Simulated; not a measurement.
# Pb2Nb6, PBE: a self-consistent calculation at fixed positions

Program: an electronic-structure code (development build), plane waves with its own PAW datasets. The cell matches entry 1522362 of the Crystallography Open Database, at 1.022 times its volume per atom.

## Input

Lengths are in Å, energies in eV and positions fractional. Keys for the starting density, mixing and convergence are left out.

```yaml
crystal:
  lattice:
    - [5.356781, 0.0, 0.0]
    - [0.0, 5.356781, 0.0]
    - [0.0, 0.0, 5.356781]
  atoms:
    - { symbol: Pb, position: [0.0, 0.0, 0.0] }
    - { symbol: Pb, position: [0.5, 0.5, 0.5] }
    - { symbol: Nb, position: [0.25, 0.0, 0.5] }
    - { symbol: Nb, position: [0.5, 0.75, 0.0] }
    - { symbol: Nb, position: [0.75, 0.0, 0.5] }
    - { symbol: Nb, position: [0.5, 0.25, 0.0] }
    - { symbol: Nb, position: [0.0, 0.5, 0.75] }
    - { symbol: Nb, position: [0.0, 0.5, 0.25] }
kpoints:
  mp_grid: { grid: [4, 4, 4], shift: [0.0, 0.0, 0.0] }
magnetization:
  spin_polarized: false
scf:
  occupations: { method: fermi_dirac }
  lower_state_search: "off"
hamiltonian:
  pseudopotentials: { kind: paw }
  xc: pbe
basis:
  ecutwfc: 420
```

## Result

- Free energy: -51125.8046 eV per cell, -6390.7256 eV per atom (its zero depends on the PAW datasets)
- Energy extrapolated to zero smearing: -51125.6530 eV per cell
- Valence electrons: 106
- k-points at the start of the run: 10
- Spin: not polarised

Electrons near each atom are the smooth valence density's integral over a sphere (radii in Å: Pb 1.40, Nb 1.40). The spheres may overlap, only waves up to 11 Å⁻¹ are summed, and the values aren't ionic charges.

| Atom | Electrons |
|---|---|
| Pb 1 | 12.38 |
| Pb 2 | 12.38 |
| Nb 3 | 11.39 |
| Nb 4 | 11.39 |
| Nb 5 | 11.39 |
| Nb 6 | 11.39 |
| Nb 7 | 11.39 |
| Nb 8 | 11.39 |

Long-wave Fourier components of the smooth valence density, as its integral over the cell times exp(-iG·r), in electrons:

| h k l | d, Å | Re | Im |
|---|---|---|---|
| 0 1 1 | 3.788 | 1.45 | 0.00 |
| 0 1 -1 | 3.788 | 1.45 | 0.00 |
| 1 0 1 | 3.788 | 1.45 | 0.00 |
| 1 0 -1 | 3.788 | 1.45 | 0.00 |
| 1 1 0 | 3.788 | 1.45 | 0.00 |
| 1 -1 0 | 3.788 | 1.45 | 0.00 |
| 0 0 2 | 2.678 | 25.0 | 0.00 |
| 0 2 0 | 2.678 | 25.0 | 0.00 |
| 2 0 0 | 2.678 | 25.0 | 0.00 |
| 0 1 2 | 2.396 | 20.0 | 0.00 |
| 0 1 -2 | 2.396 | 20.0 | 0.00 |
| 0 2 1 | 2.396 | -20.0 | 0.00 |
| 0 2 -1 | 2.396 | -20.0 | 0.00 |
| 1 0 2 | 2.396 | -20.0 | 0.00 |

This state isn't known to be the ground state.
